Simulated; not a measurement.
# Mg2N2Ca4, B3LYP: a self-consistent calculation at fixed positions

Program: an electronic-structure code (development build), plane waves with its own PAW datasets. The cell is a known structure type with other elements put in, at an estimated volume. It was generated, and needn't be a real material.

## Input

Lengths are in Å, energies in eV and positions fractional. Keys for the starting density, mixing and convergence are left out.

```yaml
crystal:
  lattice:
    - [1.71822, 2.976041, 0.0]
    - [-1.71822, 2.976041, 0.0]
    - [0.0, 0.0, 19.660639]
  atoms:
    - { symbol: Mg, position: [0.3333, 0.3334, 0.75] }
    - { symbol: Mg, position: [0.6666, 0.6667, 0.25] }
    - { symbol: "N", position: [0.0, 0.0, 0.0] }
    - { symbol: "N", position: [0.0, 0.0, 0.5] }
    - { symbol: Ca, position: [0.3333, 0.3334, 0.0826] }
    - { symbol: Ca, position: [0.6666, 0.6667, 0.5826] }
    - { symbol: Ca, position: [0.3333, 0.3334, 0.4174] }
    - { symbol: Ca, position: [0.6667, 0.6667, 0.9174] }
kpoints:
  mp_grid: { grid: [4, 4, 1], shift: [0, 0, 0] }
magnetization:
  spin_polarized: false
scf:
  occupations: { method: gaussian, width: 0.0191 }
hamiltonian:
  pseudopotentials: { kind: paw }
  xc: b3lyp
basis:
  ecutwfc: 420
```

## Result

The hybrid ran on the mesh above. Its free energy and density were then corrected to a 6×6×1 mesh, by adding the change that a BLYP run showed between the two meshes.

- Free energy: -11919.0263 eV per cell, -1489.8783 eV per atom (its zero depends on the PAW datasets)
- Valence electrons: 70
- k-points at the start of the run: 10
- Spin: not polarised

Electrons near each atom are the smooth valence density's integral over a sphere (radii in Å: Mg 1.40, N 1.02, Ca 1.40). The spheres may overlap, only waves up to 11 Å⁻¹ are summed, and the values aren't ionic charges.

| Atom | Electrons |
|---|---|
| Mg 1 | 8.74 |
| Mg 2 | 8.74 |
| N 3 | 4.64 |
| N 4 | 4.64 |
| Ca 5 | 8.47 |
| Ca 6 | 8.47 |
| Ca 7 | 8.47 |
| Ca 8 | 8.47 |

Long-wave Fourier components of the smooth valence density, as its integral over the cell times exp(-iG·r), in electrons:

| h k l | d, Å | Re | Im |
|---|---|---|---|
| 0 0 2 | 9.830 | 9.72 | 0.00 |
| 0 0 4 | 4.915 | 11.8 | 0.00 |
| 0 0 6 | 3.277 | -30.6 | 0.00 |
| 0 1 0 | 2.976 | -11.1 | 0.01 |
| 1 0 0 | 2.976 | -11.1 | 0.00 |
| 1 1 0 | 2.976 | -11.1 | 0.00 |
| 0 1 1 | 2.942 | 2.54 | 0.00 |
| 0 1 -1 | 2.942 | -2.54 | 0.00 |
| 1 0 1 | 2.942 | 2.54 | 0.00 |
| 1 0 -1 | 2.942 | -2.53 | 0.00 |
| 1 1 1 | 2.942 | -2.54 | 0.00 |
| 1 1 -1 | 2.942 | 2.54 | 0.00 |
| 0 1 2 | 2.848 | 8.17 | 0.00 |
| 0 1 -2 | 2.848 | 8.17 | 0.00 |

This state isn't known to be the ground state.
